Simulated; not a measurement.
# ScAu, a composed functional with spin-orbit coupling: a self-consistent calculation at fixed positions

Program: an electronic-structure code (development build), plane waves with its own PAW datasets. The cell matches entry 1510291 of the Crystallography Open Database, at 1.012 times its volume per atom.

## Input

Lengths are in Å, energies in eV and positions fractional. Keys for the starting density, mixing and convergence are left out.

```yaml
crystal:
  lattice:
    - [3.383263, 0.0, 0.0]
    - [0.0, 3.383263, 0.0]
    - [0.0, 0.0, 3.383263]
  atoms:
    - { symbol: Sc, position: [0.5, 0.5, 0.5] }
    - { symbol: Au, position: [0.0, 0.0, 0.0] }
kpoints:
  mp_grid: { grid: [3, 3, 3], shift: [0, 0, 0] }
magnetization:
  noncollinear: true
  spin_orbit: true
scf:
  occupations: { method: fermi_dirac }
hamiltonian:
  pseudopotentials: { kind: paw_fr }
  xc:
    exchange: pbe
    correlation: pbe
    exx: { coeff: 0.271, omega: 0.217 }
basis:
  ecutwfc: 420
```

## Result

The hybrid ran on the mesh above. Its free energy and density were then corrected to a 5×5×5 mesh, by adding the change that a PBE run showed between the two meshes.

- Free energy: -15301.3710 eV per cell, -7650.6855 eV per atom (its zero depends on the PAW datasets)
- Valence electrons: 30
- k-points at the start of the run: 4
- Spin: spinor wavefunctions, with every site's spin moment under 0.01 μB

Electrons near each atom are the smooth valence density's integral over a sphere (radii in Å: Sc 1.40, Au 1.40). The spheres may overlap, only waves up to 11 Å⁻¹ are summed, and the values aren't ionic charges.

| Atom | Electrons |
|---|---|
| Sc 1 | 9.40 |
| Au 2 | 18.00 |

Long-wave Fourier components of the smooth valence density, as its integral over the cell times exp(-iG·r), in electrons:

| h k l | d, Å | Re | Im |
|---|---|---|---|
| 0 0 1 | 3.383 | 6.10 | 0.00 |
| 0 1 0 | 3.383 | 6.10 | 0.00 |
| 1 0 0 | 3.383 | 6.10 | 0.00 |
| 0 1 1 | 2.392 | 14.1 | 0.00 |
| 0 1 -1 | 2.392 | 14.1 | 0.00 |
| 1 0 1 | 2.392 | 14.1 | 0.00 |
| 1 0 -1 | 2.392 | 14.1 | 0.00 |
| 1 1 0 | 2.392 | 14.1 | 0.00 |
| 1 -1 0 | 2.392 | 14.1 | 0.00 |
| 1 1 1 | 1.953 | 2.70 | 0.00 |
| 1 1 -1 | 1.953 | 2.70 | 0.00 |
| 1 -1 1 | 1.953 | 2.70 | 0.00 |
| 1 -1 -1 | 1.953 | 2.70 | 0.00 |
| 0 0 2 | 1.692 | 8.10 | 0.00 |

This state isn't known to be the ground state.
